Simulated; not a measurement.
# Sn2Li5, a composed functional: a self-consistent calculation at fixed positions

Program: an electronic-structure code (development build), plane waves with its own PAW datasets. The cell is strained, with displaced atoms. It was generated, and needn't be a real material.

## Input

Lengths are in Å, energies in eV and positions fractional. Keys for the starting density, mixing and convergence are left out.

```yaml
crystal:
  lattice:
    - [2.509402, 4.19665, -0.004297]
    - [-2.310304, 4.081701, 0.005684]
    - [-0.080284, -2.758334, 6.727459]
  atoms:
    - { symbol: Sn, position: [0.037232, 0.058324, 0.197936] }
    - { symbol: Sn, position: [0.912226, 0.923888, 0.718069] }
    - { symbol: Li, position: [0.500574, 0.445214, 0.500406] }
    - { symbol: Li, position: [0.254227, 0.137708, 0.616645] }
    - { symbol: Li, position: [0.763157, 0.803518, 0.401543] }
    - { symbol: Li, position: [0.345117, 0.361353, 0.083285] }
    - { symbol: Li, position: [0.670621, 0.673524, 0.934745] }
kpoints:
  mp_grid: { grid: [3, 3, 2], shift: [0, 0, 0] }
magnetization:
  spin_polarized: false
scf:
  occupations: { method: fermi_dirac, width: 0.0109 }
hamiltonian:
  pseudopotentials: { kind: paw }
  xc: { preset: r2scan0, exx: 0.062 }
basis:
  ecutwfc: 500
```

## Result

The hybrid ran on the mesh above. Its free energy and density were then corrected to a 4×5×3 mesh, by adding the change that an r2SCAN run showed between the two meshes.

- Free energy: -13104.6647 eV per cell, -1872.0950 eV per atom (its zero depends on the PAW datasets)
- Valence electrons: 43
- k-points at the start of the run: 10
- Spin: not polarised

Electrons near each atom are the smooth valence density's integral over a sphere (radii in Å: Sn 1.40, Li 1.40). The spheres may overlap, only waves up to 11 Å⁻¹ are summed, and the values aren't ionic charges.

| Atom | Electrons |
|---|---|
| Sn 1 | 12.22 |
| Sn 2 | 12.35 |
| Li 3 | 2.58 |
| Li 4 | 2.74 |
| Li 5 | 3.06 |
| Li 6 | 2.59 |
| Li 7 | 2.52 |

Long-wave Fourier components of the smooth valence density, as its integral over the cell times exp(-iG·r), in electrons:

| h k l | d, Å | Re | Im |
|---|---|---|---|
| 0 0 1 | 6.728 | -0.56 | 0.39 |
| 1 0 0 | 4.157 | 14.5 | 3.17 |
| 1 1 -1 | 4.051 | 11.7 | -0.91 |
| 0 1 0 | 4.000 | 16.1 | 1.00 |
| 1 0 -1 | 3.922 | 7.77 | -0.96 |
| 1 1 0 | 3.827 | 9.81 | 3.41 |
| 0 1 -1 | 3.776 | 6.51 | -2.09 |
| 0 0 2 | 3.364 | -10.4 | -9.49 |
| 1 0 1 | 3.246 | -4.19 | -2.26 |
| 1 1 -2 | 3.198 | -10.4 | 4.27 |
| 0 1 1 | 3.177 | -6.65 | -0.62 |
| 1 0 -2 | 2.932 | -9.80 | 5.32 |
| 1 1 1 | 2.889 | -7.49 | -5.32 |
| 0 1 -2 | 2.863 | -9.02 | 6.49 |

This state isn't known to be the ground state.
